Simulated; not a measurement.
# ScCl2, PBE0: a self-consistent calculation at fixed positions

Program: an electronic-structure code (development build), plane waves with its own PAW datasets. The system is an isolated atom, molecule or cluster in a periodic box.

## Input

Lengths are in Å, energies in eV and positions fractional. Keys for the starting density, mixing and convergence are left out.

```yaml
crystal:
  lattice:
    - [12.275259, 0.0, 0.0]
    - [0.0, 13.582748, 0.0]
    - [0.0, 0.0, 13.426017]
  atoms:
    - { symbol: Sc, position: [0.50201242, 0.496616038, 0.493491016] }
    - { symbol: Cl, position: [0.587025343, 0.373221297, 0.622421843] }
    - { symbol: Cl, position: [0.412974657, 0.626778703, 0.377578157] }
kpoints:
  mp_grid: { grid: [1, 1, 1], shift: [0, 0, 0] }
magnetization:
  spin_polarized: false
scf:
  occupations: { method: gaussian, width: 0.0259 }
hamiltonian:
  pseudopotentials: { kind: paw }
  xc: pbe0
total_charge: 1
basis:
  ecutwfc: 420
```

## Result

- Free energy: -4292.8674 eV per cell, -1430.9558 eV per atom (its zero depends on the PAW datasets)
- Valence electrons: 24
- k-points at the start of the run: 1
- Spin: not polarised

Electrons near each atom are the smooth valence density's integral over a sphere (radii in Å: Sc 1.40, Cl 1.28). The spheres may overlap, only waves up to 11 Å⁻¹ are summed, and the values aren't ionic charges.

| Atom | Electrons |
|---|---|
| Sc 1 | 8.89 |
| Cl 2 | 6.06 |
| Cl 3 | 6.06 |

Long-wave Fourier components of the smooth valence density, as its integral over the cell times exp(-iG·r), in electrons:

| h k l | d, Å | Re | Im |
|---|---|---|---|
| 0 1 0 | 13.583 | -19.1 | -0.20 |
| 0 0 1 | 13.426 | -19.4 | -0.36 |
| 1 0 0 | 12.275 | -21.1 | 0.12 |
| 0 1 1 | 9.549 | 22.5 | 0.56 |
| 0 1 -1 | 9.549 | 9.26 | -0.17 |
| 1 1 0 | 9.107 | 22.0 | 0.08 |
| 1 -1 0 | 9.107 | 12.2 | -0.30 |
| 1 0 1 | 9.059 | 12.5 | 0.24 |
| 1 0 -1 | 9.059 | 22.1 | -0.47 |
| 1 1 1 | 7.537 | -20.0 | -0.43 |
| 1 1 -1 | 7.537 | -15.7 | 0.27 |
| 1 -1 1 | 7.537 | -2.22 | -0.06 |
| 1 -1 -1 | 7.537 | -19.7 | 0.65 |
| 0 2 0 | 6.791 | 8.55 | 0.35 |

This state isn't known to be the ground state.
